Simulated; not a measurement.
# CoTi, PBE: a self-consistent calculation at fixed positions

Program: an electronic-structure code (development build), plane waves with its own PAW datasets. The system is an isolated atom, molecule or cluster in a periodic box.

## Input

Lengths are in Å, energies in eV and positions fractional. Keys for the starting density, mixing and convergence are left out.

```yaml
crystal:
  lattice:
    - [13.908573, 0.0, 0.0]
    - [0.0, 11.126844, 0.0]
    - [0.0, 0.0, 10.96339]
  atoms:
    - { symbol: Co, position: [0.356686, 0.439191, 0.403769] }
    - { symbol: Ti, position: [0.204348, 0.597109, 0.537431] }
kpoints:
  mp_grid: { grid: [1, 1, 1], shift: [0.0, 0.0, 0.0] }
magnetization:
  spin_polarized: false
scf:
  occupations: { method: fermi_dirac }
  lower_state_search: "off"
hamiltonian:
  pseudopotentials: { kind: paw }
  xc: pbe
basis:
  ecutwfc: 420
```

## Result

- Free energy: -7615.0817 eV per cell, -3807.5408 eV per atom (its zero depends on the PAW datasets)
- Energy extrapolated to zero smearing: -7614.7014 eV per cell
- Valence electrons: 29
- k-points at the start of the run: 1
- Spin: not polarised

Electrons near each atom are the smooth valence density's integral over a sphere (radii in Å: Co 1.39, Ti 1.40). The spheres may overlap, only waves up to 11 Å⁻¹ are summed, and the values aren't ionic charges.

| Atom | Electrons |
|---|---|
| Co 1 | 15.84 |
| Ti 2 | 10.35 |

Long-wave Fourier components of the smooth valence density, as its integral over the cell times exp(-iG·r), in electrons:

| h k l | d, Å | Re | Im |
|---|---|---|---|
| 1 0 0 | 13.909 | -7.20 | -24.3 |
| 0 1 0 | 11.127 | -24.7 | 0.27 |
| 0 0 1 | 10.963 | -24.7 | -6.83 |
| 1 1 0 | 8.689 | 8.11 | 26.0 |
| 1 -1 0 | 8.689 | 5.65 | 15.2 |
| 1 0 1 | 8.610 | 0.50 | 27.2 |
| 1 0 -1 | 8.610 | 10.2 | 14.4 |
| 0 1 1 | 7.809 | 16.2 | 5.46 |
| 0 1 -1 | 7.809 | 25.7 | -7.50 |
| 2 0 0 | 6.954 | -12.6 | 9.89 |
| 1 1 1 | 6.809 | -0.59 | -24.0 |
| 1 1 -1 | 6.809 | -13.3 | -20.4 |
| 1 -1 1 | 6.809 | -0.45 | -22.6 |
| 1 -1 -1 | 6.809 | -6.47 | -3.40 |

This state isn't known to be the ground state.
